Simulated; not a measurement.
# NbCrF5, a composed functional: a self-consistent calculation at fixed positions

Program: an electronic-structure code (development build), plane waves with its own PAW datasets. The cell is a crystal's, with a point defect. It was generated, and needn't be a real material.

## Input

Lengths are in Å, energies in eV and positions fractional. Keys for the starting density, mixing and convergence are left out.

```yaml
crystal:
  lattice:
    - [-0.000508, 5.588155, 0.000993]
    - [5.594765, -0.000508, -0.005108]
    - [2.801025, 2.793066, -4.270609]
  atoms:
    - { symbol: Nb, position: [0.999109, 0.99798, 0.981637] }
    - { symbol: Cr, position: [0.516498, 0.497922, 0.016805] }
    - { symbol: F, position: [0.238, 0.235537, 0.993072] }
    - { symbol: F, position: [0.258284, 0.769993, 0.995963] }
    - { symbol: F, position: [0.716162, 0.215827, 0.040344] }
    - { symbol: F, position: [0.257325, 0.218401, 0.54481] }
    - { symbol: F, position: [0.79979, 0.800046, 0.440876] }
kpoints:
  mp_grid: { grid: [4, 4, 4], shift: [0.0, 0.0, 0.0] }
magnetization:
  spin_polarized: false
scf:
  occupations: { method: fermi_dirac, width: 0.0275 }
  lower_state_search: "off"
hamiltonian:
  pseudopotentials: { kind: paw }
  xc: { exchange: { pbe: 0.64, b88: 0.36 }, correlation: pbe }
basis:
  ecutwfc: 420
```

## Result

- Free energy: -11981.1876 eV per cell, -1711.5982 eV per atom (its zero depends on the PAW datasets)
- Energy extrapolated to zero smearing: -11981.1613 eV per cell
- Valence electrons: 62
- k-points at the start of the run: 36
- Spin: not polarised

Electrons near each atom are the smooth valence density's integral over a sphere (radii in Å: Nb 1.40, Cr 1.40, F 0.96). The spheres may overlap, only waves up to 11 Å⁻¹ are summed, and the values aren't ionic charges.

| Atom | Electrons |
|---|---|
| Nb 1 | 11.91 |
| Cr 2 | 13.01 |
| F 3 | 6.73 |
| F 4 | 6.74 |
| F 5 | 6.75 |
| F 6 | 6.75 |
| F 7 | 6.71 |

Long-wave Fourier components of the smooth valence density, as its integral over the cell times exp(-iG·r), in electrons:

| h k l | d, Å | Re | Im |
|---|---|---|---|
| 0 1 1 | 4.683 | -0.02 | -4.08 |
| 1 0 0 | 4.676 | -1.58 | -5.44 |
| 0 1 0 | 4.676 | 3.85 | -6.32 |
| 1 0 1 | 4.675 | 1.35 | -3.16 |
| 0 0 1 | 4.269 | 26.5 | -1.86 |
| 1 -1 0 | 3.954 | 25.1 | -3.34 |
| 1 1 1 | 3.953 | 36.6 | -4.53 |
| 1 -1 -1 | 2.903 | 0.05 | -1.07 |
| 1 1 2 | 2.902 | 10.1 | -2.13 |
| 1 1 0 | 2.899 | 10.6 | 1.97 |
| 1 -1 1 | 2.899 | 0.62 | 0.35 |
| 0 2 1 | 2.797 | 9.78 | -1.54 |
| 2 0 1 | 2.794 | 8.90 | -6.76 |
| 0 1 2 | 2.538 | -6.87 | -1.71 |

This state isn't known to be the ground state.
